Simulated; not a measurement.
# Mo, a composed functional: a self-consistent calculation at fixed positions

Program: an electronic-structure code (development build), plane waves with its own PAW datasets. The system is an isolated atom, molecule or cluster in a periodic box.

## Input

Lengths are in Å, energies in eV and positions fractional. Keys for the starting density, mixing and convergence are left out.

```yaml
crystal:
  lattice:
    - [9.996605, 0.0, 0.0]
    - [0.0, 9.996605, 0.0]
    - [0.0, 0.0, 9.996605]
  atoms:
    - { symbol: Mo, position: [0.5, 0.5, 0.5], spin: 6.0 }
kpoints:
  mp_grid: { grid: [1, 1, 1], shift: [0, 0, 0] }
magnetization:
  spin_polarized: true
scf:
  occupations: { method: fermi_dirac }
hamiltonian:
  pseudopotentials: { kind: paw }
  xc:
    exchange: pbe
    correlation: pbe
    exx: { coeff: 0.332, omega: 0.176 }
basis:
  ecutwfc: 420
```

## Result

- Free energy: -4953.6362 eV per cell, -4953.6362 eV per atom (its zero depends on the PAW datasets)
- Valence electrons: 14
- k-points at the start of the run: 1
- Spin: collinear
- Total spin moment of the cell: about 6.0 μB

Electrons near each atom are the smooth valence density's integral over a sphere (radii in Å: Mo 1.40). The spheres may overlap, only waves up to 11 Å⁻¹ are summed, and the values aren't ionic charges. The spin moments are the program's own, from other spheres that don't overlap.

| Atom | Electrons | Spin moment, μB |
|---|---|---|
| Mo 1 | 12.27 | 5.99 |

Long-wave Fourier components of the smooth valence density, as its integral over the cell times exp(-iG·r), in electrons:

| h k l | d, Å | Re | Im |
|---|---|---|---|
| 0 0 1 | 9.997 | -13.1 | 0.00 |
| 0 1 0 | 9.997 | -13.1 | 0.00 |
| 1 0 0 | 9.997 | -13.1 | 0.00 |
| 0 1 1 | 7.069 | 12.4 | 0.00 |
| 0 1 -1 | 7.069 | 12.4 | 0.00 |
| 1 0 1 | 7.069 | 12.4 | 0.00 |
| 1 0 -1 | 7.069 | 12.4 | 0.00 |
| 1 1 0 | 7.069 | 12.4 | 0.00 |
| 1 -1 0 | 7.069 | 12.4 | 0.00 |
| 1 1 1 | 5.771 | -11.7 | 0.00 |
| 1 1 -1 | 5.771 | -11.7 | 0.00 |
| 1 -1 1 | 5.771 | -11.7 | 0.00 |
| 1 -1 -1 | 5.771 | -11.7 | 0.00 |
| 0 0 2 | 4.998 | 11.0 | 0.00 |

This state isn't known to be the ground state.
